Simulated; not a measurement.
# CrS, PBE: a self-consistent calculation at fixed positions

Program: an electronic-structure code (development build), plane waves with its own PAW datasets. The cell is a known structure type with other elements put in, at an estimated volume. It was generated, and needn't be a real material.

## Input

Lengths are in Å, energies in eV and positions fractional. Keys for the starting density, mixing and convergence are left out.

```yaml
crystal:
  lattice:
    - [0.0, 2.393527, 2.393527]
    - [2.393527, 0.0, 2.393527]
    - [2.393527, 2.393527, 0.0]
  atoms:
    - { symbol: Cr, position: [0.5, 0.5, 0.5] }
    - { symbol: S, position: [0.0, 0.0, 0.0] }
kpoints:
  mp_grid: { grid: [6, 6, 6], shift: [0.0, 0.0, 0.0] }
magnetization:
  spin_polarized: false
scf:
  occupations: { method: fermi_dirac }
  lower_state_search: "off"
hamiltonian:
  pseudopotentials: { kind: paw }
  xc: pbe
basis:
  ecutwfc: 420
```

## Result

- Free energy: -4279.7166 eV per cell, -2139.8583 eV per atom (its zero depends on the PAW datasets)
- Energy extrapolated to zero smearing: -4279.6431 eV per cell
- Valence electrons: 20
- k-points at the start of the run: 16
- Spin: not polarised

Electrons near each atom are the smooth valence density's integral over a sphere (radii in Å: Cr 1.40, S 1.32). The spheres may overlap, only waves up to 11 Å⁻¹ are summed, and the values aren't ionic charges.

| Atom | Electrons |
|---|---|
| Cr 1 | 13.59 |
| S 2 | 5.68 |

Long-wave Fourier components of the smooth valence density, as the integral over the cell of the density times exp(-iG·r), in electrons:

| h k l | d, Å | Re | Im |
|---|---|---|---|
| 0 0 1 | 2.764 | -6.63 | 0.00 |
| 0 1 0 | 2.764 | -6.63 | 0.00 |
| 1 0 0 | 2.764 | -6.63 | 0.00 |
| 1 1 1 | 2.764 | -6.63 | 0.00 |
| 0 1 1 | 2.393 | 9.46 | 0.00 |
| 1 0 1 | 2.393 | 9.46 | 0.00 |
| 1 1 0 | 2.393 | 9.46 | 0.00 |
| 0 1 -1 | 1.692 | 5.66 | 0.00 |
| 1 0 -1 | 1.692 | 5.66 | 0.00 |
| 1 1 2 | 1.692 | 5.66 | 0.00 |
| 1 2 1 | 1.692 | 5.66 | 0.00 |
| 1 -1 0 | 1.692 | 5.66 | 0.00 |
| 2 1 1 | 1.692 | 5.66 | 0.00 |
| 0 1 2 | 1.443 | -4.31 | 0.00 |

This state isn't known to be the ground state. Spin polarisation was switched off, and a magnetic state may lie much lower.
